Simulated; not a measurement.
# Ir2Cr6, r2SCAN: a self-consistent calculation at fixed positions

Program: an electronic-structure code (development build), plane waves with its own PAW datasets. The cell is strained, with displaced atoms. It was generated, and needn't be a real material.

## Input

Lengths are in Å, energies in eV and positions fractional. Keys for the starting density, mixing and convergence are left out.

```yaml
crystal:
  lattice:
    - [4.703995, -0.001015, -0.000632]
    - [-0.001015, 4.704956, 0.002187]
    - [-0.000632, 0.002187, 4.702008]
  atoms:
    - { symbol: Ir, position: [0.010419, 0.989728, 0.010303] }
    - { symbol: Ir, position: [0.461128, 0.50666, 0.507982] }
    - { symbol: Cr, position: [0.250299, 0.004683, 0.49662] }
    - { symbol: Cr, position: [0.488822, 0.773622, 0.01061] }
    - { symbol: Cr, position: [0.760688, 0.006222, 0.486516] }
    - { symbol: Cr, position: [0.483961, 0.239326, 0.027029] }
    - { symbol: Cr, position: [0.991441, 0.490261, 0.74263] }
    - { symbol: Cr, position: [0.991165, 0.522925, 0.250757] }
kpoints:
  mp_grid: { grid: [4, 4, 4], shift: [0.0, 0.0, 0.0] }
magnetization:
  spin_polarized: false
scf:
  occupations: { method: fermi_dirac }
  lower_state_search: "off"
hamiltonian:
  pseudopotentials: { kind: paw }
  xc: r2scan
basis:
  ecutwfc: 500
```

## Result

- Free energy: -44191.9739 eV per cell, -5523.9967 eV per atom (its zero depends on the PAW datasets)
- Energy extrapolated to zero smearing: -44191.7823 eV per cell
- Valence electrons: 118
- k-points at the start of the run: 36
- Spin: not polarised

Electrons near each atom are the smooth valence density's integral over a sphere (radii in Å: Ir 1.40, Cr 1.40). The spheres may overlap, only waves up to 11 Å⁻¹ are summed, and the values aren't ionic charges.

| Atom | Electrons |
|---|---|
| Ir 1 | 16.35 |
| Ir 2 | 16.27 |
| Cr 3 | 13.89 |
| Cr 4 | 13.85 |
| Cr 5 | 13.73 |
| Cr 6 | 13.81 |
| Cr 7 | 13.74 |
| Cr 8 | 13.82 |

Long-wave Fourier components of the smooth valence density, as its integral over the cell times exp(-iG·r), in electrons:

| h k l | d, Å | Re | Im |
|---|---|---|---|
| 0 1 0 | 4.705 | 2.64 | 1.50 |
| 1 0 0 | 4.704 | 1.19 | -4.90 |
| 0 0 1 | 4.702 | -0.77 | -4.22 |
| 0 1 1 | 3.327 | 5.46 | -1.63 |
| 1 -1 0 | 3.327 | 0.15 | -0.49 |
| 1 0 -1 | 3.326 | -0.06 | -0.81 |
| 1 1 0 | 3.326 | -0.06 | 1.78 |
| 1 0 1 | 3.325 | 0.98 | 1.31 |
| 0 1 -1 | 3.324 | 3.44 | 3.61 |
| 1 -1 -1 | 2.717 | 0.96 | -3.51 |
| 1 1 1 | 2.716 | 0.92 | -1.78 |
| 1 -1 1 | 2.715 | -3.76 | -4.01 |
| 1 1 -1 | 2.715 | -5.30 | -2.02 |
| 0 2 0 | 2.353 | 30.3 | -0.76 |

This state isn't known to be the ground state.
